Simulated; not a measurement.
# InSiC3, r2SCAN: a self-consistent calculation at fixed positions

Program: an electronic-structure code (development build), plane waves with its own PAW datasets. The cell is a known structure type with other elements put in, then strained and with its atoms displaced. It was generated, and needn't be a real material.

## Input

Lengths are in Å, energies in eV and positions fractional. Keys for the starting density, mixing and convergence are left out.

```yaml
crystal:
  lattice:
    - [2.721577, 4.70044, 0.021336]
    - [-2.719975, 4.699516, -0.002771]
    - [0.024309, 0.010808, 5.452578]
  atoms:
    - { symbol: In, position: [0.34164, 0.336852, 0.523666] }
    - { symbol: Si, position: [0.981807, 0.021119, 0.353415] }
    - { symbol: C, position: [0.012906, 0.646252, 0.25416] }
    - { symbol: C, position: [0.311363, 0.989639, 0.247414] }
    - { symbol: C, position: [0.666935, 0.349155, 0.211884] }
kpoints:
  mp_grid: { grid: [4, 4, 4], shift: [0.0, 0.5, 0.0] }
magnetization:
  spin_polarized: false
scf:
  occupations: { method: gaussian, width: 0.0171 }
  lower_state_search: "off"
hamiltonian:
  pseudopotentials: { kind: paw }
  xc: r2scan
basis:
  ecutwfc: 500
```

## Result

- Free energy: -6990.3929 eV per cell, -1398.0786 eV per atom (its zero depends on the PAW datasets)
- Energy extrapolated to zero smearing: -6990.3926 eV per cell
- Valence electrons: 29
- k-points at the start of the run: 32
- Spin: not polarised

Electrons near each atom are the smooth valence density's integral over a sphere (radii in Å: In 1.40, Si 1.40, C 1.06). The spheres may overlap, only waves up to 11 Å⁻¹ are summed, and the values aren't ionic charges.

| Atom | Electrons |
|---|---|
| In 1 | 11.32 |
| Si 2 | 3.90 |
| C 3 | 3.23 |
| C 4 | 3.35 |
| C 5 | 3.25 |

Long-wave Fourier components of the smooth valence density, as its integral over the cell times exp(-iG·r), in electrons:

| h k l | d, Å | Re | Im |
|---|---|---|---|
| 0 0 1 | 5.452 | -11.2 | -10.7 |
| 1 0 0 | 4.710 | -2.85 | -8.55 |
| 0 1 0 | 4.709 | -3.55 | -8.62 |
| 1 1 0 | 4.700 | -1.69 | 8.21 |
| 1 0 1 | 3.581 | 3.98 | 5.37 |
| 0 1 -1 | 3.574 | 2.21 | 8.28 |
| 1 1 1 | 3.567 | 1.78 | -9.85 |
| 0 1 1 | 3.554 | 4.24 | 5.41 |
| 1 1 -1 | 3.553 | 5.10 | -5.76 |
| 1 0 -1 | 3.547 | 2.63 | 9.73 |
| 0 0 2 | 2.726 | 1.00 | -2.11 |
| 1 -1 0 | 2.721 | 4.53 | -5.10 |
| 2 1 0 | 2.716 | 4.28 | 4.02 |
| 1 2 0 | 2.715 | 5.01 | -6.09 |

This state isn't known to be the ground state.
